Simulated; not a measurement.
# NaScSe2, a composed functional: a self-consistent calculation at fixed positions

Program: an electronic-structure code (development build), plane waves with its own PAW datasets. The cell is a known structure type with other elements put in, at an estimated volume, with no exact symmetry. It was generated, and needn't be a real material.

## Input

Lengths are in Å, energies in eV and positions fractional. Keys for the starting density, mixing and convergence are left out.

```yaml
crystal:
  lattice:
    - [1.90110211, 3.34347283, 0.02560392]
    - [-1.88863453, 3.33627438, -0.00464935]
    - [0.04912859, -2.20527029, 6.65300069]
  atoms:
    - { symbol: Na, position: [0.002529, 0.027811, 0.007257] }
    - { symbol: Sc, position: [0.493416, 0.499511, 0.508559] }
    - { symbol: Se, position: [0.276279, 0.195541, 0.715313] }
    - { symbol: Se, position: [0.774168, 0.761877, 0.27905] }
kpoints:
  mp_grid: { grid: [6, 6, 3], shift: [0.5, 0.0, 0.0] }
magnetization:
  spin_polarized: false
scf:
  occupations: { method: fermi_dirac }
  lower_state_search: "off"
hamiltonian:
  pseudopotentials: { kind: paw }
  xc: { exchange: { rpw86: 0.13, rpbe: 0.87 }, correlation: pbe }
basis:
  ecutwfc: 420
```

## Result

- Free energy: -14595.3040 eV per cell, -3648.8260 eV per atom (its zero depends on the PAW datasets)
- Energy extrapolated to zero smearing: -14595.3039 eV per cell
- Valence electrons: 52
- k-points at the start of the run: 54
- Spin: not polarised

Electrons near each atom are the smooth valence density's integral over a sphere (radii in Å: Na 1.40, Sc 1.40, Se 1.40). The spheres may overlap, only waves up to 11 Å⁻¹ are summed, and the values aren't ionic charges.

| Atom | Electrons |
|---|---|
| Na 1 | 8.32 |
| Sc 2 | 9.68 |
| Se 3 | 15.30 |
| Se 4 | 15.24 |

Long-wave Fourier components of the smooth valence density, as its integral over the cell times exp(-iG·r), in electrons:

| h k l | d, Å | Re | Im |
|---|---|---|---|
| 0 0 1 | 6.659 | -7.12 | 0.00 |
| 0 0 2 | 3.330 | -7.83 | -2.13 |
| 1 1 -1 | 3.291 | 0.05 | -1.66 |
| 1 0 0 | 3.266 | 0.00 | -0.38 |
| 0 1 0 | 3.241 | 4.80 | -0.58 |
| 1 1 0 | 3.174 | -9.01 | -0.45 |
| 0 1 -1 | 3.135 | -9.18 | -3.13 |
| 1 0 -1 | 3.119 | -8.43 | 4.71 |
| 1 0 1 | 2.776 | 32.5 | -3.33 |
| 1 1 -2 | 2.768 | 32.5 | -0.98 |
| 0 1 1 | 2.734 | 30.6 | 1.16 |
| 1 1 1 | 2.571 | 8.24 | -1.48 |
| 0 1 -2 | 2.554 | 4.47 | -0.74 |
| 1 0 -2 | 2.524 | 8.33 | -1.82 |

This state isn't known to be the ground state.
